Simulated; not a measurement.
# Ta3Ga9Lu3Zn3, PBE: a self-consistent calculation at fixed positions

Program: an electronic-structure code (development build), plane waves with its own PAW datasets. The cell is a stack of two films. It was generated, and needn't be a real material.

## Input

Lengths are in Å, energies in eV and positions fractional. Keys for the starting density, mixing and convergence are left out.

```yaml
crystal:
  lattice:
    - [3.676113, 0.014296, -0.026698]
    - [0.014296, 3.648961, -0.015574]
    - [-0.178861, -0.104337, 24.520698]
  atoms:
    - { symbol: Ta, position: [0.884281, 0.689828, 0.139908] }
    - { symbol: Ta, position: [0.430371, 0.224475, 0.341133] }
    - { symbol: Ta, position: [0.90831, 0.671165, 0.532133] }
    - { symbol: Ga, position: [0.405754, 0.686445, 0.061638] }
    - { symbol: Ga, position: [0.913878, 0.168756, 0.238383] }
    - { symbol: Ga, position: [0.401109, 0.650955, 0.438936] }
    - { symbol: Ga, position: [0.920812, 0.206547, 0.052463] }
    - { symbol: Ga, position: [0.373036, 0.759499, 0.236937] }
    - { symbol: Ga, position: [0.906201, 0.208577, 0.431416] }
    - { symbol: Ga, position: [0.400481, 0.124367, 0.139533] }
    - { symbol: Ga, position: [0.857385, 0.761704, 0.342611] }
    - { symbol: Ga, position: [0.385081, 0.18236, 0.531273] }
    - { symbol: Lu, position: [0.680377, 0.063651, 0.688255] }
    - { symbol: Lu, position: [0.672407, 0.071206, 0.817327] }
    - { symbol: Lu, position: [0.651785, 0.092418, 0.958846] }
    - { symbol: Zn, position: [0.108325, 0.584124, 0.62774] }
    - { symbol: Zn, position: [0.117697, 0.567523, 0.756476] }
    - { symbol: Zn, position: [0.136547, 0.616997, 0.885615] }
kpoints:
  mp_grid: { grid: [5, 5, 1], shift: [0.5, 0.0, 0.0] }
magnetization:
  spin_polarized: false
scf:
  occupations: { method: fermi_dirac }
  lower_state_search: "off"
hamiltonian:
  pseudopotentials: { kind: paw }
  xc: pbe
basis:
  ecutwfc: 420
```

## Result

- Free energy: -117996.6202 eV per cell, -6555.3678 eV per atom (its zero depends on the PAW datasets)
- Energy extrapolated to zero smearing: -117996.4813 eV per cell
- Valence electrons: 267
- k-points at the start of the run: 13
- Spin: not polarised

Electrons near each atom are the smooth valence density's integral over a sphere (radii in Å: Ta 1.40, Ga 1.40, Lu 1.40, Zn 1.40). The spheres may overlap, only waves up to 11 Å⁻¹ are summed, and the values aren't ionic charges.

| Atom | Electrons |
|---|---|
| Ta 1 | 11.43 |
| Ta 2 | 11.29 |
| Ta 3 | 11.27 |
| Ga 4 | 12.48 |
| Ga 5 | 12.23 |
| Ga 6 | 12.28 |
| Ga 7 | 12.48 |
| Ga 8 | 12.26 |
| Ga 9 | 12.32 |
| Ga 10 | 12.66 |
| Ga 11 | 12.58 |
| Ga 12 | 12.41 |
| Lu 13 | 22.84 |
| Lu 14 | 22.86 |
| Lu 15 | 22.86 |
| Zn 16 | 11.39 |
| Zn 17 | 11.33 |
| Zn 18 | 11.23 |

Long-wave Fourier components of the smooth valence density, as its integral over the cell times exp(-iG·r), in electrons:

| h k l | d, Å | Re | Im |
|---|---|---|---|
| 0 0 1 | 24.518 | 5.58 | -1.04 |
| 0 0 2 | 12.259 | -3.06 | 0.47 |
| 0 0 3 | 8.173 | -2.84 | -16.7 |
| 0 0 4 | 6.130 | 2.25 | 3.85 |
| 0 0 5 | 4.904 | -6.23 | -4.44 |
| 0 0 6 | 4.086 | 7.73 | -1.38 |
| 1 0 0 | 3.676 | -9.22 | 29.0 |
| 0 1 0 | 3.649 | 34.4 | -11.4 |
| 1 0 -1 | 3.643 | 7.94 | 14.3 |
| 1 0 1 | 3.627 | -29.3 | 11.2 |
| 0 1 -1 | 3.614 | 10.8 | -15.3 |
| 0 1 1 | 3.605 | 27.9 | 1.30 |
| 1 0 -2 | 3.535 | 8.28 | -2.46 |
| 1 0 2 | 3.507 | -18.6 | -11.3 |

This state isn't known to be the ground state.
